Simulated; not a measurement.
# C2Cs2Au, PBE: a self-consistent calculation at fixed positions

Program: an electronic-structure code (development build), plane waves with its own PAW datasets. The cell is a known structure type with other elements put in, then strained and with its atoms displaced. It was generated, and needn't be a real material.

## Input

Lengths are in Å, energies in eV and positions fractional. Keys for the starting density, mixing and convergence are left out.

```yaml
crystal:
  lattice:
    - [2.881649, 4.937328, -0.11086]
    - [-2.785992, 4.8821, 0.076808]
    - [-0.18524, -0.019405, 5.637537]
  atoms:
    - { symbol: C, position: [0.022997, 0.015007, 0.387287] }
    - { symbol: C, position: [0.001118, 0.991426, 0.60009] }
    - { symbol: Cs, position: [0.377944, 0.307747, 0.278176] }
    - { symbol: Cs, position: [0.678721, 0.648526, 0.700503] }
    - { symbol: Au, position: [0.998222, 0.976068, 0.989745] }
kpoints:
  mp_grid: { grid: [4, 4, 3], shift: [0.0, 0.0, 0.0] }
magnetization:
  spin_polarized: false
scf:
  occupations: { method: fermi_dirac }
  lower_state_search: "off"
hamiltonian:
  pseudopotentials: { kind: paw }
  xc: pbe
basis:
  ecutwfc: 420
```

## Result

- Free energy: -24991.0151 eV per cell, -4998.2030 eV per atom (its zero depends on the PAW datasets)
- Energy extrapolated to zero smearing: -24990.9500 eV per cell
- Valence electrons: 45
- k-points at the start of the run: 26
- Spin: not polarised

Electrons near each atom are the smooth valence density's integral over a sphere (radii in Å: C 1.06, Cs 1.40, Au 1.40). The spheres may overlap, only waves up to 11 Å⁻¹ are summed, and the values aren't ionic charges.

| Atom | Electrons |
|---|---|
| C 1 | 4.25 |
| C 2 | 4.27 |
| Cs 3 | 6.70 |
| Cs 4 | 6.70 |
| Au 5 | 17.79 |

Long-wave Fourier components of the smooth valence density, as its integral over the cell times exp(-iG·r), in electrons:

| h k l | d, Å | Re | Im |
|---|---|---|---|
| 0 0 1 | 5.628 | 7.93 | 0.62 |
| 1 0 0 | 4.943 | 15.8 | 0.87 |
| 1 1 0 | 4.909 | 17.2 | 2.11 |
| 0 1 0 | 4.862 | 16.8 | 1.48 |
| 1 0 -1 | 3.831 | 17.7 | -2.21 |
| 0 1 1 | 3.781 | 2.47 | 1.59 |
| 1 1 -1 | 3.710 | 3.17 | 2.60 |
| 1 1 1 | 3.689 | 16.6 | 3.60 |
| 1 0 1 | 3.607 | 3.54 | 1.77 |
| 0 1 -1 | 3.585 | 17.1 | 1.97 |
| 2 1 0 | 2.857 | 20.3 | 0.03 |
| 1 -1 0 | 2.829 | 20.1 | -3.36 |
| 0 0 2 | 2.814 | 7.50 | 0.91 |
| 1 2 0 | 2.810 | 19.6 | 3.34 |

This state isn't known to be the ground state.
